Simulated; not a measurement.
# C, r2SCAN: a self-consistent calculation at fixed positions

Program: an electronic-structure code (development build), plane waves with its own PAW datasets. The system is an isolated atom, molecule or cluster in a periodic box.

## Input

Lengths are in Å, energies in eV and positions fractional. Keys for the starting density, mixing and convergence are left out.

```yaml
crystal:
  lattice:
    - [11.656876, 0.0, 0.0]
    - [0.0, 10.754127, 0.0]
    - [0.0, 0.0, 8.729458]
  atoms:
    - { symbol: C, position: [0.079274, 0.042458, 0.629803] }
kpoints:
  mp_grid: { grid: [1, 1, 1], shift: [0.0, 0.0, 0.0] }
magnetization:
  spin_polarized: false
scf:
  occupations: { method: fermi_dirac }
  lower_state_search: "off"
hamiltonian:
  pseudopotentials: { kind: paw }
  xc: r2scan
basis:
  ecutwfc: 500
```

## Result

- Free energy: -242.2298 eV per cell, -242.2298 eV per atom (its zero depends on the PAW datasets)
- Energy extrapolated to zero smearing: -242.0388 eV per cell
- Valence electrons: 4
- k-points at the start of the run: 1
- Spin: not polarised

Electrons near each atom are the smooth valence density's integral over a sphere (radii in Å: C 1.06). The spheres may overlap, only waves up to 11 Å⁻¹ are summed, and the values aren't ionic charges.

| Atom | Electrons |
|---|---|
| C 1 | 2.85 |

Long-wave Fourier components of the smooth valence density, as its integral over the cell times exp(-iG·r), in electrons:

| h k l | d, Å | Re | Im |
|---|---|---|---|
| 1 0 0 | 11.657 | 3.35 | -1.82 |
| 0 1 0 | 10.754 | 3.65 | -1.00 |
| 0 0 1 | 8.729 | -2.52 | 2.67 |
| 1 1 0 | 7.904 | 2.60 | -2.50 |
| 1 -1 0 | 7.904 | 3.51 | -0.83 |
| 1 0 1 | 6.987 | -0.89 | 3.39 |
| 1 0 -1 | 6.987 | -3.33 | -1.09 |
| 0 1 1 | 6.778 | -1.63 | 3.07 |
| 0 1 -1 | 6.778 | -2.97 | -1.81 |
| 1 1 1 | 5.859 | 0.03 | 3.32 |
| 1 1 -1 | 5.859 | -3.32 | -0.17 |
| 1 -1 1 | 5.859 | -1.66 | 2.88 |
| 1 -1 -1 | 5.859 | -2.77 | -1.83 |
| 2 0 0 | 5.828 | 1.80 | -2.78 |

This state isn't known to be the ground state.
